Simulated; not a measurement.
# Yb2Os2S4, r2SCAN: a self-consistent calculation at fixed positions

Program: an electronic-structure code (development build), plane waves with its own PAW datasets. The cell is a known structure type with other elements put in, then strained and with its atoms displaced. It was generated, and needn't be a real material.

## Input

Lengths are in Å, energies in eV and positions fractional. Keys for the starting density, mixing and convergence are left out.

```yaml
crystal:
  lattice:
    - [2.994295, 3.179188, 0.066642]
    - [2.853251, -3.039259, -0.101238]
    - [0.04802, -0.231179, -8.155607]
  atoms:
    - { symbol: Yb, position: [0.257735, 0.743192, 0.79586] }
    - { symbol: Yb, position: [0.750232, 0.25764, 0.199005] }
    - { symbol: Os, position: [0.249974, 0.727882, 0.409437] }
    - { symbol: Os, position: [0.755167, 0.256209, 0.578982] }
    - { symbol: S, position: [0.239534, 0.726468, 0.148033] }
    - { symbol: S, position: [0.756518, 0.254648, 0.849379] }
    - { symbol: S, position: [0.770408, 0.73628, 0.493247] }
    - { symbol: S, position: [0.245655, 0.245704, 0.503662] }
kpoints:
  mp_grid: { grid: [4, 4, 3], shift: [0.0, 0.0, 0.5] }
magnetization:
  spin_polarized: false
scf:
  occupations: { method: fermi_dirac, width: 0.1452 }
hamiltonian:
  pseudopotentials: { kind: paw }
  xc: r2scan
basis:
  ecutwfc: 500
```

## Result

- Free energy: -54035.0536 eV per cell, -6754.3817 eV per atom (its zero depends on the PAW datasets)
- Energy extrapolated to zero smearing: -54034.8259 eV per cell
- Valence electrons: 104
- k-points at the start of the run: 26
- Spin: not polarised

Electrons near each atom are the smooth valence density's integral over a sphere (radii in Å: Yb 1.40, Os 1.40, S 1.32). The spheres may overlap, only waves up to 11 Å⁻¹ are summed, and the values aren't ionic charges.

| Atom | Electrons |
|---|---|
| Yb 1 | 21.96 |
| Yb 2 | 21.97 |
| Os 3 | 15.80 |
| Os 4 | 15.79 |
| S 5 | 5.69 |
| S 6 | 5.59 |
| S 7 | 6.34 |
| S 8 | 6.31 |

Long-wave Fourier components of the smooth valence density, as its integral over the cell times exp(-iG·r), in electrons:

| h k l | d, Å | Re | Im |
|---|---|---|---|
| 0 0 1 | 8.146 | -16.2 | -0.76 |
| 1 0 0 | 4.358 | 0.57 | -0.01 |
| 0 1 0 | 4.157 | -4.79 | -0.17 |
| 0 0 2 | 4.073 | -14.5 | -0.06 |
| 1 0 -1 | 3.889 | -19.3 | 0.97 |
| 1 0 1 | 3.797 | 17.4 | -0.66 |
| 0 1 1 | 3.776 | -16.9 | 1.05 |
| 0 1 -1 | 3.634 | 18.9 | -1.08 |
| 1 -1 0 | 3.103 | -52.6 | 1.66 |
| 1 0 -2 | 3.019 | -28.2 | 2.40 |
| 0 1 2 | 2.980 | -29.3 | -2.20 |
| 1 -1 -1 | 2.955 | -1.00 | -0.46 |
| 1 0 2 | 2.933 | 30.0 | 0.88 |
| 1 1 0 | 2.921 | 50.0 | 0.03 |

This state isn't known to be the ground state.
